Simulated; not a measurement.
# F6Rb2V, PBE +U: a self-consistent calculation at fixed positions

Program: an electronic-structure code (development build), plane waves with its own PAW datasets. The cell is a known structure type with other elements put in, at an estimated volume. It was generated, and needn't be a real material.

## Input

Lengths are in Å, energies in eV and positions fractional. Keys for the starting density, mixing and convergence are left out.

```yaml
crystal:
  lattice:
    - [0.0, 4.214502, 4.214502]
    - [4.214502, 0.0, 4.214502]
    - [4.214502, 4.214502, 0.0]
  atoms:
    - { symbol: F, position: [0.805, 0.195, 0.195] }
    - { symbol: F, position: [0.195, 0.805, 0.195] }
    - { symbol: F, position: [0.195, 0.805, 0.805] }
    - { symbol: F, position: [0.805, 0.195, 0.805] }
    - { symbol: F, position: [0.195, 0.195, 0.805] }
    - { symbol: F, position: [0.805, 0.805, 0.195] }
    - { symbol: Rb, position: [0.25, 0.25, 0.25] }
    - { symbol: Rb, position: [0.75, 0.75, 0.75] }
    - { symbol: V, position: [0.0, 0.0, 0.0] }
kpoints:
  mp_grid: { grid: [4, 4, 4], shift: [0.0, 0.0, 0.0] }
magnetization:
  spin_polarized: true
scf:
  occupations: { method: fermi_dirac }
hamiltonian:
  pseudopotentials: { kind: paw }
  xc: pbe
  hubbard:
    projectors: all-electron-ortho-atomic
    sites: [{ species: V, l: d, u_eff: 1.85 }, { species: F, l: p, u_eff: 0.0 }]
    v: [{ species: [V, F], l: [d, p], v: 1.21, r_cut: 1.972 }]
basis:
  ecutwfc: 420
```

## Result

- Free energy: -14302.3907 eV per cell, -1589.1545 eV per atom (its zero depends on the PAW datasets)
- Energy extrapolated to zero smearing: -14302.3901 eV per cell
- Valence electrons: 73
- k-points at the start of the run: 36 (the crystal's symmetry wasn't imposed)
- Spin: collinear
- Total spin moment of the cell: about 1.0 μB

Electrons near each atom are the smooth valence density's integral over a sphere (radii in Å: F 0.96, Rb 1.40, V 1.40). The spheres may overlap, only waves up to 11 Å⁻¹ are summed, and the values aren't ionic charges. The spin moments are the program's own, from other spheres that don't overlap.

| Atom | Electrons | Spin moment, μB |
|---|---|---|
| F 1 | 6.88 | 0.03 |
| F 2 | 6.88 | 0.01 |
| F 3 | 6.88 | 0.03 |
| F 4 | 6.88 | 0.01 |
| F 5 | 6.88 | 0.01 |
| F 6 | 6.88 | 0.01 |
| Rb 7 | 7.46 | 0.00 |
| Rb 8 | 7.46 | 0.00 |
| V 9 | 18.46 | 0.64 |

Long-wave Fourier components of the smooth valence density, as its integral over the cell times exp(-iG·r), in electrons:

| h k l | d, Å | Re | Im |
|---|---|---|---|
| 0 0 1 | 4.867 | 23.5 | 0.00 |
| 0 1 0 | 4.867 | 23.5 | 0.00 |
| 1 0 0 | 4.867 | 23.6 | 0.00 |
| 1 1 1 | 4.867 | 23.6 | 0.00 |
| 0 1 1 | 4.215 | 13.6 | 0.00 |
| 1 0 1 | 4.215 | 13.7 | 0.00 |
| 1 1 0 | 4.215 | 13.7 | 0.00 |
| 0 1 -1 | 2.980 | 10.5 | 0.00 |
| 1 0 -1 | 2.980 | 10.5 | 0.00 |
| 1 1 2 | 2.980 | 10.5 | 0.00 |
| 1 2 1 | 2.980 | 10.5 | 0.00 |
| 1 -1 0 | 2.980 | 10.5 | 0.00 |
| 2 1 1 | 2.980 | 10.6 | 0.00 |
| 0 1 2 | 2.541 | 5.38 | 0.00 |

This state isn't known to be the ground state.
